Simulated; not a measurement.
# Pd2Rb4, LDA with spin-orbit coupling: a self-consistent calculation at fixed positions

Program: an electronic-structure code (development build), plane waves with its own PAW datasets. The cell is a known structure type with other elements put in, at an estimated volume. It was generated, and needn't be a real material.

## Input

Lengths are in Å, energies in eV and positions fractional. Keys for the starting density, mixing and convergence are left out.

```yaml
crystal:
  lattice:
    - [6.72098082, 0.0, 0.0]
    - [0.0, 6.79739001, 0.0]
    - [0.0, 0.0, 4.70139098]
  atoms:
    - { symbol: Pd, position: [0.0, 0.0, 0.0], spin: 1, spin_axis: [0.0, 0.0, 1.0] }
    - { symbol: Pd, position: [0.5, 0.5, 0.5], spin: 1, spin_axis: [0.0, 0.0, 1.0] }
    - { symbol: Rb, position: [0.29, 0.31, 0.0] }
    - { symbol: Rb, position: [0.71, 0.69, 0.0] }
    - { symbol: Rb, position: [0.79, 0.19, 0.5] }
    - { symbol: Rb, position: [0.21, 0.81, 0.5] }
kpoints:
  mp_grid: { grid: [3, 3, 4], shift: [0.5, 0.0, 0.0] }
magnetization:
  noncollinear: true
  spin_orbit: true
scf:
  occupations: { method: methfessel_paxton, width: 0.1657 }
hamiltonian:
  pseudopotentials: { kind: paw_fr }
  xc: lda
basis:
  ecutwfc: 420
```

## Result

- Free energy: -26376.0294 eV per cell, -4396.0049 eV per atom (its zero depends on the PAW datasets)
- Energy extrapolated to zero smearing: -26376.0287 eV per cell
- Valence electrons: 72
- k-points at the start of the run: 12
- Spin: spinor wavefunctions, with every site's spin moment under 0.01 μB

Electrons near each atom are the smooth valence density's integral over a sphere (radii in Å: Pd 1.40, Rb 1.40). The spheres may overlap, only waves up to 11 Å⁻¹ are summed, and the values aren't ionic charges.

| Atom | Electrons |
|---|---|
| Pd 1 | 17.31 |
| Pd 2 | 17.31 |
| Rb 3 | 7.53 |
| Rb 4 | 7.53 |
| Rb 5 | 7.53 |
| Rb 6 | 7.53 |

Long-wave Fourier components of the smooth valence density, as its integral over the cell times exp(-iG·r), in electrons:

| h k l | d, Å | Re | Im |
|---|---|---|---|
| 1 1 0 | 4.779 | 33.1 | 0.00 |
| 1 -1 0 | 4.779 | 33.1 | 0.00 |
| 0 1 1 | 3.867 | 19.8 | 0.00 |
| 0 1 -1 | 3.867 | 19.8 | 0.00 |
| 1 0 1 | 3.852 | 22.4 | 0.00 |
| 1 0 -1 | 3.852 | 22.4 | 0.00 |
| 0 2 0 | 3.399 | 11.6 | 0.00 |
| 2 0 0 | 3.361 | 8.74 | 0.00 |
| 1 1 1 | 3.352 | -17.1 | 0.00 |
| 1 1 -1 | 3.352 | -17.1 | 0.00 |
| 1 -1 1 | 3.352 | 17.1 | 0.00 |
| 1 -1 -1 | 3.352 | 17.1 | 0.00 |
| 1 2 0 | 3.033 | 11.2 | 0.00 |
| 1 -2 0 | 3.033 | -11.2 | 0.00 |

This state isn't known to be the ground state.
